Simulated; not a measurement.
# S2Ge2Zr2, PBEsol with spin-orbit coupling: a self-consistent calculation at fixed positions

Program: an electronic-structure code (development build), plane waves with its own PAW datasets. The cell is a known structure type with other elements put in, then strained and with its atoms displaced. It was generated, and needn't be a real material.

## Input

Lengths are in Å, energies in eV and positions fractional. Keys for the starting density, mixing and convergence are left out.

```yaml
crystal:
  lattice:
    - [3.64811, -0.032158, 0.03585]
    - [-0.032158, 3.475813, -0.009089]
    - [0.079666, -0.020198, 8.062309]
  atoms:
    - { symbol: S, position: [0.008425, 0.474712, 0.632038] }
    - { symbol: S, position: [0.457923, 0.992587, 0.371088] }
    - { symbol: Ge, position: [0.018227, 0.993405, 0.00107] }
    - { symbol: Ge, position: [0.519002, 0.502987, 0.997] }
    - { symbol: Zr, position: [0.993803, 0.464661, 0.269098] }
    - { symbol: Zr, position: [0.517385, 0.98391, 0.737086] }
kpoints:
  mp_grid: { grid: [5, 5, 3], shift: [0.5, 0.5, 0.5] }
magnetization:
  noncollinear: true
  spin_orbit: true
scf:
  occupations: { method: fermi_dirac, width: 0.0114 }
hamiltonian:
  pseudopotentials: { kind: paw_fr }
  xc: pbesol
basis:
  ecutwfc: 420
```

## Result

- Free energy: -18543.1583 eV per cell, -3090.5264 eV per atom (its zero depends on the PAW datasets)
- Energy extrapolated to zero smearing: -18543.1580 eV per cell
- Valence electrons: 64
- k-points at the start of the run: 38
- Spin: spinor wavefunctions, with every site's spin moment under 0.01 μB

Electrons near each atom are the smooth valence density's integral over a sphere (radii in Å: S 1.32, Ge 1.40, Zr 1.40). The spheres may overlap, only waves up to 11 Å⁻¹ are summed, and the values aren't ionic charges.

| Atom | Electrons |
|---|---|
| S 1 | 5.45 |
| S 2 | 5.47 |
| Ge 3 | 13.42 |
| Ge 4 | 13.43 |
| Zr 5 | 10.12 |
| Zr 6 | 10.13 |

Long-wave Fourier components of the smooth valence density, as its integral over the cell times exp(-iG·r), in electrons:

| h k l | d, Å | Re | Im |
|---|---|---|---|
| 0 0 1 | 8.061 | 16.9 | 0.28 |
| 0 0 2 | 4.030 | 6.45 | 0.88 |
| 1 0 0 | 3.647 | 0.15 | 0.02 |
| 0 1 0 | 3.475 | 0.18 | -0.58 |
| 1 0 1 | 3.348 | -1.28 | -8.34 |
| 1 0 -1 | 3.299 | 0.70 | 9.53 |
| 0 1 -1 | 3.197 | 1.76 | -6.99 |
| 0 1 1 | 3.186 | -1.43 | 8.85 |
| 1 0 2 | 2.731 | 0.47 | -3.50 |
| 0 0 3 | 2.687 | 24.1 | 0.06 |
| 1 0 -2 | 2.678 | -0.49 | 2.01 |
| 0 1 -2 | 2.638 | -0.01 | -0.55 |
| 0 1 2 | 2.626 | -0.19 | 2.80 |
| 1 -1 0 | 2.539 | 4.42 | -0.39 |

This state isn't known to be the ground state.
